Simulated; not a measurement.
# RhSi, a composed functional: a self-consistent calculation at fixed positions

Program: an electronic-structure code (development build), plane waves with its own PAW datasets. The system is an isolated atom, molecule or cluster in a periodic box.

## Input

Lengths are in Å, energies in eV and positions fractional. Keys for the starting density, mixing and convergence are left out.

```yaml
crystal:
  lattice:
    - [12.655469, 0.0, 0.0]
    - [0.0, 11.423336, 0.0]
    - [0.0, 0.0, 11.865328]
  atoms:
    - { symbol: Rh, position: [0.921581, 0.003043, 0.1785] }
    - { symbol: Si, position: [0.823561, 0.087281, 0.000491] }
kpoints:
  mp_grid: { grid: [1, 1, 1], shift: [0.0, 0.0, 0.0] }
magnetization:
  spin_polarized: false
scf:
  occupations: { method: gaussian, width: 0.011 }
  lower_state_search: "off"
hamiltonian:
  pseudopotentials: { kind: paw }
  xc: { exchange: r2scan, correlation: pbe }
basis:
  ecutwfc: 500
```

## Result

- Free energy: -7045.1144 eV per cell, -3522.5572 eV per atom (its zero depends on the PAW datasets)
- Energy extrapolated to zero smearing: -7045.1113 eV per cell
- Valence electrons: 21
- k-points at the start of the run: 1
- Spin: not polarised

Electrons near each atom are the smooth valence density's integral over a sphere (radii in Å: Rh 1.40, Si 1.40). The spheres may overlap, only waves up to 11 Å⁻¹ are summed, and the values aren't ionic charges.

| Atom | Electrons |
|---|---|
| Rh 1 | 15.83 |
| Si 2 | 2.62 |

Long-wave Fourier components of the smooth valence density, as its integral over the cell times exp(-iG·r), in electrons:

| h k l | d, Å | Re | Im |
|---|---|---|---|
| 1 0 0 | 12.655 | 16.2 | 11.2 |
| 0 0 1 | 11.865 | 10.9 | -14.8 |
| 0 1 0 | 11.423 | 19.5 | -2.25 |
| 1 0 1 | 8.656 | 14.6 | -6.35 |
| 1 0 -1 | 8.656 | 0.85 | 19.0 |
| 1 1 0 | 8.480 | 17.0 | 9.06 |
| 1 -1 0 | 8.480 | 13.6 | 11.2 |
| 0 1 1 | 8.229 | 9.50 | -16.1 |
| 0 1 -1 | 8.229 | 10.1 | 12.5 |
| 1 1 1 | 6.899 | 15.0 | -7.63 |
| 1 1 -1 | 6.899 | 2.31 | 17.1 |
| 1 -1 1 | 6.899 | 12.7 | -5.75 |
| 1 -1 -1 | 6.899 | -1.24 | 18.5 |
| 2 0 0 | 6.328 | 6.55 | 15.0 |

This state isn't known to be the ground state.
